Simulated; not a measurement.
# Ti2Sm2Ge2, r2SCAN: a self-consistent calculation at fixed positions

Program: an electronic-structure code (development build), plane waves with its own PAW datasets. The cell is strained, with displaced atoms. It was generated, and needn't be a real material.

## Input

Lengths are in Å, energies in eV and positions fractional. Keys for the starting density, mixing and convergence are left out.

```yaml
crystal:
  lattice:
    - [4.083889, -0.008048, 0.002857]
    - [-0.008048, 4.079239, -0.005891]
    - [0.005432, -0.011202, 7.845793]
  atoms:
    - { symbol: Ti, position: [0.801816, 0.255871, 0.015088] }
    - { symbol: Ti, position: [0.244783, 0.744508, 0.977888] }
    - { symbol: Sm, position: [0.203147, 0.261895, 0.664727] }
    - { symbol: Sm, position: [0.771189, 0.724273, 0.314872] }
    - { symbol: Ge, position: [0.267625, 0.225279, 0.328431] }
    - { symbol: Ge, position: [0.773135, 0.784887, 0.716641] }
kpoints:
  mp_grid: { grid: [5, 5, 3], shift: [0.5, 0.5, 0.5] }
magnetization:
  spin_polarized: false
scf:
  occupations: { method: fermi_dirac }
  lower_state_search: standard
hamiltonian:
  pseudopotentials: { kind: paw }
  xc: r2scan
basis:
  ecutwfc: 500
```

## Result

- Free energy: -30122.2014 eV per cell, -5020.3669 eV per atom (its zero depends on the PAW datasets)
- Energy extrapolated to zero smearing: -30121.9729 eV per cell
- Valence electrons: 84
- k-points at the start of the run: 38
- Spin: not polarised

Electrons near each atom are the smooth valence density's integral over a sphere (radii in Å: Ti 1.40, Sm 1.40, Ge 1.40). The spheres may overlap, only waves up to 11 Å⁻¹ are summed, and the values aren't ionic charges.

| Atom | Electrons |
|---|---|
| Ti 1 | 10.73 |
| Ti 2 | 10.71 |
| Sm 3 | 13.88 |
| Sm 4 | 13.77 |
| Ge 5 | 13.15 |
| Ge 6 | 13.14 |

Long-wave Fourier components of the smooth valence density, as its integral over the cell times exp(-iG·r), in electrons:

| h k l | d, Å | Re | Im |
|---|---|---|---|
| 0 0 1 | 7.846 | -0.12 | 0.93 |
| 1 0 0 | 4.084 | 8.33 | -0.17 |
| 0 1 0 | 4.079 | 1.00 | -0.26 |
| 0 0 2 | 3.923 | -12.0 | 3.96 |
| 1 0 1 | 3.625 | 0.94 | 7.15 |
| 0 1 -1 | 3.623 | 2.72 | 2.33 |
| 1 0 -1 | 3.620 | 1.41 | -0.22 |
| 0 1 1 | 3.615 | -4.44 | 5.67 |
| 1 -1 0 | 2.892 | 20.7 | 0.77 |
| 1 1 0 | 2.880 | -21.3 | -1.02 |
| 0 1 -2 | 2.832 | 2.62 | -4.94 |
| 1 0 2 | 2.831 | 1.92 | -8.44 |
| 1 0 -2 | 2.827 | -2.20 | -2.28 |
| 0 1 2 | 2.824 | -6.51 | -5.08 |

This state isn't known to be the ground state.
